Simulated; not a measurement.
# Ru4InGe4Ni2, revPBE: a self-consistent calculation at fixed positions

Program: an electronic-structure code (development build), plane waves with its own PAW datasets. The cell is a known structure type with other elements put in, at an estimated volume. It was generated, and needn't be a real material.

## Input

Lengths are in Å, energies in eV and positions fractional. Keys for the starting density, mixing and convergence are left out.

```yaml
crystal:
  lattice:
    - [0.0, 3.887358, 0.0]
    - [7.097261, -1.943679, 0.0]
    - [2.059641, 0.0, -6.120107]
  atoms:
    - { symbol: Ru, position: [0.40864, 0.81728, 0.38996] }
    - { symbol: Ru, position: [0.59136, 0.18272, 0.61004] }
    - { symbol: Ru, position: [0.34464, 0.68928, 0.93711] }
    - { symbol: Ru, position: [0.65536, 0.31072, 0.06289] }
    - { symbol: In, position: [0.0, 0.0, 0.0] }
    - { symbol: Ge, position: [0.20256, 0.40512, 0.7317] }
    - { symbol: Ge, position: [0.79744, 0.59488, 0.2683] }
    - { symbol: Ge, position: [0.06447, 0.12894, 0.338] }
    - { symbol: Ge, position: [0.93553, 0.87106, 0.662] }
    - { symbol: Ni, position: [0.21701, 0.43402, 0.3573] }
    - { symbol: Ni, position: [0.78299, 0.56598, 0.6427] }
kpoints:
  mp_grid: { grid: [5, 3, 3], shift: [0.5, 0.5, 0.5] }
magnetization:
  spin_polarized: false
scf:
  occupations: { method: fermi_dirac, width: 0.0214 }
  lower_state_search: "off"
hamiltonian:
  pseudopotentials: { kind: paw }
  xc: revpbe
basis:
  ecutwfc: 420
```

## Result

- Free energy: -58019.9713 eV per cell, -5274.5428 eV per atom (its zero depends on the PAW datasets)
- Energy extrapolated to zero smearing: -58019.9660 eV per cell
- Valence electrons: 169
- k-points at the start of the run: 23
- Spin: not polarised

Electrons near each atom are the smooth valence density's integral over a sphere (radii in Å: Ru 1.40, In 1.40, Ge 1.40, Ni 1.38). The spheres may overlap, only waves up to 11 Å⁻¹ are summed, and the values aren't ionic charges.

| Atom | Electrons |
|---|---|
| Ru 1 | 14.93 |
| Ru 2 | 14.93 |
| Ru 3 | 14.91 |
| Ru 4 | 14.91 |
| In 5 | 11.52 |
| Ge 6 | 13.33 |
| Ge 7 | 13.33 |
| Ge 8 | 13.40 |
| Ge 9 | 13.40 |
| Ni 10 | 18.19 |
| Ni 11 | 18.19 |

Long-wave Fourier components of the smooth valence density, as its integral over the cell times exp(-iG·r), in electrons:

| h k l | d, Å | Re | Im |
|---|---|---|---|
| 0 1 0 | 6.727 | -22.0 | 0.00 |
| 0 0 1 | 6.120 | -21.5 | 0.00 |
| 0 1 1 | 5.480 | -0.70 | 0.00 |
| 0 1 -1 | 3.944 | 10.7 | 0.00 |
| 1 0 0 | 3.735 | 9.10 | 0.00 |
| 1 -1 0 | 3.735 | 9.10 | 0.00 |
| 0 2 1 | 3.448 | -11.5 | 0.00 |
| 0 2 0 | 3.363 | 4.69 | 0.00 |
| 1 0 1 | 3.321 | -13.2 | 0.00 |
| 1 -1 -1 | 3.321 | -13.2 | 0.00 |
| 0 1 2 | 3.196 | 9.29 | 0.00 |
| 1 0 -1 | 3.069 | 6.23 | 0.00 |
| 1 -1 1 | 3.069 | 6.23 | 0.00 |
| 0 0 2 | 3.060 | -8.56 | 0.00 |

This state isn't known to be the ground state.
